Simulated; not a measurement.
# Hg2Ti2O6, PBE: a self-consistent calculation at fixed positions

Program: an electronic-structure code (development build), plane waves with its own PAW datasets. The cell is a known structure type with other elements put in, then strained and with its atoms displaced. It was generated, and needn't be a real material.

## Input

Lengths are in Å, energies in eV and positions fractional. Keys for the starting density, mixing and convergence are left out.

```yaml
crystal:
  lattice:
    - [2.424964, -1.763552, -4.426655]
    - [0.002917, 3.033591, -4.449846]
    - [3.532845, 1.763904, 4.422989]
  atoms:
    - { symbol: Hg, position: [0.406521, 0.337281, 0.050599] }
    - { symbol: Hg, position: [0.653687, 0.656832, 0.964314] }
    - { symbol: Ti, position: [0.183164, 0.10965, 0.46782] }
    - { symbol: Ti, position: [0.851467, 0.79268, 0.520685] }
    - { symbol: O, position: [0.593538, 0.951186, 0.764614] }
    - { symbol: O, position: [0.249012, 0.545886, 0.771626] }
    - { symbol: O, position: [0.980224, 0.222584, 0.750264] }
    - { symbol: O, position: [0.482897, 0.014949, 0.255409] }
    - { symbol: O, position: [0.757202, 0.431191, 0.227856] }
    - { symbol: O, position: [0.1034, 0.653346, 0.221864] }
kpoints:
  mp_grid: { grid: [4, 4, 4], shift: [0.0, 0.5, 0.5] }
magnetization:
  spin_polarized: false
scf:
  occupations: { method: fermi_dirac }
  lower_state_search: "off"
hamiltonian:
  pseudopotentials: { kind: paw }
  xc: pbe
basis:
  ecutwfc: 420
```

## Result

- Free energy: -36026.1060 eV per cell, -3602.6106 eV per atom (its zero depends on the PAW datasets)
- Energy extrapolated to zero smearing: -36026.0819 eV per cell
- Valence electrons: 100
- k-points at the start of the run: 32
- Spin: not polarised

Electrons near each atom are the smooth valence density's integral over a sphere (radii in Å: Hg 1.40, Ti 1.40, O 0.95). The spheres may overlap, only waves up to 11 Å⁻¹ are summed, and the values aren't ionic charges.

| Atom | Electrons |
|---|---|
| Hg 1 | 19.35 |
| Hg 2 | 18.92 |
| Ti 3 | 10.68 |
| Ti 4 | 10.96 |
| O 5 | 5.66 |
| O 6 | 5.65 |
| O 7 | 5.55 |
| O 8 | 5.66 |
| O 9 | 5.77 |
| O 10 | 5.67 |

Long-wave Fourier components of the smooth valence density, as its integral over the cell times exp(-iG·r), in electrons:

| h k l | d, Å | Re | Im |
|---|---|---|---|
| 0 0 1 | 5.077 | 15.8 | -2.05 |
| 0 1 0 | 4.465 | -9.26 | 2.20 |
| 1 0 0 | 4.441 | -12.9 | 3.03 |
| 1 1 -1 | 4.434 | -2.55 | 3.44 |
| 1 1 0 | 3.978 | -18.7 | 1.30 |
| 0 1 -1 | 3.978 | -20.4 | -4.81 |
| 1 0 -1 | 3.950 | -23.2 | 0.98 |
| 0 1 1 | 2.953 | -25.4 | 0.88 |
| 1 0 1 | 2.950 | -26.7 | 6.99 |
| 1 1 -2 | 2.935 | -21.3 | 0.02 |
| 1 2 -1 | 2.693 | 26.2 | 2.57 |
| 1 -1 0 | 2.687 | 20.1 | -4.36 |
| 2 1 -1 | 2.673 | 22.0 | -3.31 |
| 1 1 1 | 2.555 | 4.26 | 2.15 |

This state isn't known to be the ground state.
